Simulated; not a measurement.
# B, CAM-B3LYP: a self-consistent calculation at fixed positions

Program: an electronic-structure code (development build), plane waves with its own PAW datasets. The system is an isolated atom, molecule or cluster in a periodic box.

## Input

Lengths are in Å, energies in eV and positions fractional. Keys for the starting density, mixing and convergence are left out.

```yaml
crystal:
  lattice:
    - [8.300855, 0.0, 0.0]
    - [0.0, 8.333537, 0.0]
    - [0.0, 0.0, 8.47931]
  atoms:
    - { symbol: B, position: [0.5, 0.5, 0.5], spin: 1.0 }
kpoints:
  mp_grid: { grid: [1, 1, 1], shift: [0, 0, 0] }
magnetization:
  spin_polarized: true
scf:
  occupations: { method: fermi_dirac, width: 0.0206 }
hamiltonian:
  pseudopotentials: { kind: paw }
  xc: cam_b3lyp
basis:
  ecutwfc: 420
```

## Result

- Free energy: -150.4837 eV per cell, -150.4837 eV per atom (its zero depends on the PAW datasets)
- Valence electrons: 3
- Spin: collinear
- Total spin moment of the cell: about 1.0 μB

Electrons near each atom are the smooth valence density's integral over a sphere (radii in Å: B 1.15). The spheres may overlap, only waves up to 11 Å⁻¹ are summed, and the values aren't ionic charges. The spin moments are the program's own, from other spheres that don't overlap.

| Atom | Electrons | Spin moment, μB |
|---|---|---|
| B 1 | 1.89 | 1.00 |

Long-wave Fourier components of the smooth valence density, as its integral over the cell times exp(-iG·r), in electrons:

| h k l | d, Å | Re | Im |
|---|---|---|---|
| 0 0 1 | 8.479 | -2.62 | 0.00 |
| 0 1 0 | 8.334 | -2.63 | 0.00 |
| 1 0 0 | 8.301 | -2.63 | 0.00 |
| 0 1 1 | 5.944 | 2.21 | 0.00 |
| 0 1 -1 | 5.944 | 2.41 | 0.00 |
| 1 0 1 | 5.932 | 2.21 | 0.00 |
| 1 0 -1 | 5.932 | 2.40 | 0.00 |
| 1 1 0 | 5.881 | 2.23 | 0.00 |
| 1 -1 0 | 5.881 | 2.40 | 0.00 |
| 1 1 1 | 4.832 | -1.80 | 0.00 |
| 1 1 -1 | 4.832 | -2.14 | 0.00 |
| 1 -1 1 | 4.832 | -2.11 | 0.00 |
| 1 -1 -1 | 4.832 | -2.11 | 0.00 |
| 0 0 2 | 4.240 | 1.79 | 0.00 |

This state isn't known to be the ground state.
